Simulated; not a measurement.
# Cs2InNaF6, HSE06: a self-consistent calculation at fixed positions

Program: an electronic-structure code (development build), plane waves with its own PAW datasets. The cell is strained, with displaced atoms. It was generated, and needn't be a real material.

## Input

Lengths are in Å, energies in eV and positions fractional. Keys for the starting density, mixing and convergence are left out.

```yaml
crystal:
  lattice:
    - [-0.026118, 4.607252, 4.399649]
    - [4.693212, -0.079687, 4.453218]
    - [4.568471, 4.536081, 0.045054]
  atoms:
    - { symbol: Cs, position: [0.264784, 0.220427, 0.268161] }
    - { symbol: Cs, position: [0.766249, 0.791005, 0.720282] }
    - { symbol: In, position: [0.024651, 0.008569, 0.98089] }
    - { symbol: Na, position: [0.504361, 0.498874, 0.503365] }
    - { symbol: F, position: [0.778045, 0.209224, 0.236858] }
    - { symbol: F, position: [0.227602, 0.77666, 0.238985] }
    - { symbol: F, position: [0.237974, 0.790352, 0.756291] }
    - { symbol: F, position: [0.76426, 0.22098, 0.774795] }
    - { symbol: F, position: [0.259101, 0.211183, 0.771498] }
    - { symbol: F, position: [0.750185, 0.771755, 0.215167] }
kpoints:
  mp_grid: { grid: [2, 2, 2], shift: [0, 0, 0] }
magnetization:
  spin_polarized: false
scf:
  occupations: { method: gaussian, width: 0.0348 }
hamiltonian:
  pseudopotentials: { kind: paw }
  xc: hse06
basis:
  ecutwfc: 420
```

## Result

The hybrid ran on the mesh above. Its free energy and density were then corrected to a 4×4×4 mesh, by adding the change that a PBE run showed between the two meshes.

- Free energy: -23299.1612 eV per cell, -2329.9161 eV per atom (its zero depends on the PAW datasets)
- Valence electrons: 82
- k-points at the start of the run: 8
- Spin: not polarised

Electrons near each atom are the smooth valence density's integral over a sphere (radii in Å: Cs 1.40, In 1.40, Na 1.40, F 0.96). The spheres may overlap, only waves up to 11 Å⁻¹ are summed, and the values aren't ionic charges.

| Atom | Electrons |
|---|---|
| Cs 1 | 6.71 |
| Cs 2 | 6.71 |
| In 3 | 11.65 |
| Na 4 | 8.23 |
| F 5 | 6.73 |
| F 6 | 6.73 |
| F 7 | 6.75 |
| F 8 | 6.73 |
| F 9 | 6.79 |
| F 10 | 6.72 |

Long-wave Fourier components of the smooth valence density, as its integral over the cell times exp(-iG·r), in electrons:

| h k l | d, Å | Re | Im |
|---|---|---|---|
| 0 1 0 | 5.350 | 13.3 | -0.49 |
| 1 0 0 | 5.265 | 5.19 | -1.31 |
| 1 1 1 | 5.232 | 4.48 | -0.53 |
| 0 0 1 | 5.162 | 5.16 | 1.29 |
| 0 1 1 | 4.641 | 20.0 | 1.03 |
| 1 0 1 | 4.610 | 19.5 | -0.03 |
| 1 1 0 | 4.403 | 19.6 | -1.29 |
| 1 -1 0 | 3.325 | 11.3 | -2.08 |
| 1 2 1 | 3.230 | 11.0 | -3.37 |
| 1 1 2 | 3.219 | 10.3 | 1.31 |
| 0 1 -1 | 3.186 | 10.3 | -2.54 |
| 2 1 1 | 3.182 | 9.58 | -5.15 |
| 1 0 -1 | 3.160 | 9.71 | -0.63 |
| 0 2 1 | 2.826 | -2.01 | 0.30 |

This state isn't known to be the ground state.
